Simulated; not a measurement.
# B4YClBi2, PBE: a self-consistent calculation at fixed positions

Program: an electronic-structure code (development build), plane waves with its own PAW datasets. The cell is a known structure type with other elements put in, then strained and with its atoms displaced. It was generated, and needn't be a real material.

## Input

Lengths are in Å, energies in eV and positions fractional. Keys for the starting density, mixing and convergence are left out.

```yaml
crystal:
  lattice:
    - [3.830119, -0.003424, 0.003626]
    - [-0.003424, 3.838717, 0.008574]
    - [0.00837, 0.01979, 8.917595]
  atoms:
    - { symbol: B, position: [0.453716, 0.053454, 0.85305] }
    - { symbol: B, position: [0.080505, 0.503119, 0.851826] }
    - { symbol: B, position: [0.511671, 0.01221, 0.141581] }
    - { symbol: B, position: [0.923534, 0.48351, 0.158779] }
    - { symbol: "Y", position: [0.982169, 0.999179, 0.002047] }
    - { symbol: Cl, position: [0.974946, 0.984916, 0.463653] }
    - { symbol: Bi, position: [0.480976, 0.48782, 0.710124] }
    - { symbol: Bi, position: [0.508889, 0.548904, 0.266418] }
kpoints:
  mp_grid: { grid: [5, 5, 2], shift: [0.0, 0.5, 0.0] }
magnetization:
  spin_polarized: false
scf:
  occupations: { method: fermi_dirac, width: 0.1003 }
  lower_state_search: "off"
hamiltonian:
  pseudopotentials: { kind: paw }
  xc: pbe
basis:
  ecutwfc: 420
```

## Result

- Free energy: -30331.3982 eV per cell, -3791.4248 eV per atom (its zero depends on the PAW datasets)
- Energy extrapolated to zero smearing: -30331.3305 eV per cell
- Valence electrons: 60
- k-points at the start of the run: 26
- Spin: not polarised

Electrons near each atom are the smooth valence density's integral over a sphere (radii in Å: B 1.15, Y 1.40, Cl 1.28, Bi 1.40). The spheres may overlap, only waves up to 11 Å⁻¹ are summed, and the values aren't ionic charges.

| Atom | Electrons |
|---|---|
| B 1 | 2.85 |
| B 2 | 2.92 |
| B 3 | 2.94 |
| B 4 | 3.12 |
| Y 5 | 9.68 |
| Cl 6 | 6.19 |
| Bi 7 | 13.18 |
| Bi 8 | 13.37 |

Long-wave Fourier components of the smooth valence density, as its integral over the cell times exp(-iG·r), in electrons:

| h k l | d, Å | Re | Im |
|---|---|---|---|
| 0 0 1 | 8.918 | 5.31 | -2.01 |
| 0 0 2 | 4.459 | -10.2 | -0.83 |
| 0 1 0 | 3.839 | -7.71 | 1.78 |
| 1 0 0 | 3.830 | -8.35 | 0.47 |
| 0 1 1 | 3.532 | 9.16 | -2.20 |
| 1 0 1 | 3.522 | 8.50 | -0.85 |
| 0 1 -1 | 3.520 | 1.78 | 0.20 |
| 1 0 -1 | 3.517 | 1.53 | 0.81 |
| 0 0 3 | 2.973 | 5.18 | -0.55 |
| 0 1 2 | 2.916 | 21.6 | 2.09 |
| 1 0 2 | 2.908 | 22.9 | 4.96 |
| 0 1 -2 | 2.903 | 22.9 | -4.61 |
| 1 0 -2 | 2.903 | 20.9 | -2.11 |
| 1 -1 0 | 2.714 | 17.2 | 2.15 |

This state isn't known to be the ground state.
